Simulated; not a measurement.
# O4Cl4Ti4, PBE +U: a self-consistent calculation at fixed positions

Program: an electronic-structure code (development build), plane waves with its own PAW datasets. The cell matches entry 1534961 of the Crystallography Open Database, at 1.026 times its volume per atom.

## Input

Lengths are in Å, energies in eV and positions fractional. Keys for the starting density, mixing and convergence are left out.

```yaml
crystal:
  lattice:
    - [3.8179295, 3.38934523, 0.0]
    - [3.8179295, -3.38934523, 0.0]
    - [0.0, 0.0, 8.11284807]
  atoms:
    - { symbol: O, position: [0.25, 0.5, 0.9446] }
    - { symbol: O, position: [0.75, 0.0, 0.9446] }
    - { symbol: O, position: [0.25, 0.0, 0.0554] }
    - { symbol: O, position: [0.75, 0.5, 0.0554] }
    - { symbol: Cl, position: [0.25, 0.0, 0.66804] }
    - { symbol: Cl, position: [0.75, 0.5, 0.66804] }
    - { symbol: Cl, position: [0.25, 0.5, 0.33196] }
    - { symbol: Cl, position: [0.75, 0.0, 0.33196] }
    - { symbol: Ti, position: [0.0, 0.25, 0.88068] }
    - { symbol: Ti, position: [0.5, 0.75, 0.88068] }
    - { symbol: Ti, position: [0.0, 0.75, 0.11932] }
    - { symbol: Ti, position: [0.5, 0.25, 0.11932] }
kpoints:
  mp_grid: { grid: [4, 4, 3], shift: [0.5, 0.5, 0.0] }
magnetization:
  spin_polarized: true
scf:
  occupations: { method: fermi_dirac }
hamiltonian:
  pseudopotentials: { kind: paw }
  xc: pbe
  hubbard:
    projectors: all-electron-ortho-atomic
    sites: [{ species: Ti, l: d, u_eff: 1.21 }]
basis:
  ecutwfc: 420
```

## Result

- Free energy: -16600.7257 eV per cell, -1383.3938 eV per atom (its zero depends on the PAW datasets)
- Energy extrapolated to zero smearing: -16600.7172 eV per cell
- Valence electrons: 100
- k-points at the start of the run: 24 (the crystal's symmetry wasn't imposed)
- Spin: collinear
- Total spin moment of the cell: about 0.0 μB

Electrons near each atom are the smooth valence density's integral over a sphere (radii in Å: O 0.95, Cl 1.28, Ti 1.40). The spheres may overlap, only waves up to 11 Å⁻¹ are summed, and the values aren't ionic charges. The spin moments are the program's own, from other spheres that don't overlap.

| Atom | Electrons | Spin moment, μB |
|---|---|---|
| O 1 | 5.76 | 0.00 |
| O 2 | 5.76 | 0.00 |
| O 3 | 5.76 | 0.00 |
| O 4 | 5.76 | 0.00 |
| Cl 5 | 6.27 | 0.00 |
| Cl 6 | 6.27 | 0.00 |
| Cl 7 | 6.27 | 0.00 |
| Cl 8 | 6.27 | 0.00 |
| Ti 9 | 11.21 | 0.65 |
| Ti 10 | 11.21 | -0.65 |
| Ti 11 | 11.21 | 0.65 |
| Ti 12 | 11.21 | -0.65 |

Long-wave Fourier components of the smooth valence density, as its integral over the cell times exp(-iG·r), in electrons:

| h k l | d, Å | Re | Im |
|---|---|---|---|
| 0 0 1 | 8.113 | 41.1 | 0.00 |
| 0 0 2 | 4.056 | 8.38 | 0.00 |
| 1 1 1 | 3.454 | 29.7 | 0.00 |
| 1 1 -1 | 3.454 | -29.7 | 0.00 |
| 1 -1 1 | 3.127 | -13.4 | 0.00 |
| 1 -1 -1 | 3.127 | 13.4 | 0.00 |
| 1 1 2 | 2.780 | 5.71 | 0.00 |
| 1 1 -2 | 2.780 | -5.71 | 0.00 |
| 0 0 3 | 2.704 | 3.84 | 0.00 |
| 1 -1 2 | 2.601 | -45.3 | 0.00 |
| 1 -1 -2 | 2.601 | 45.3 | 0.00 |
| 0 2 0 | 2.535 | 1.22 | 0.00 |
| 2 0 0 | 2.535 | -1.22 | 0.00 |
| 0 2 1 | 2.419 | -7.91 | 0.00 |

This state isn't known to be the ground state.
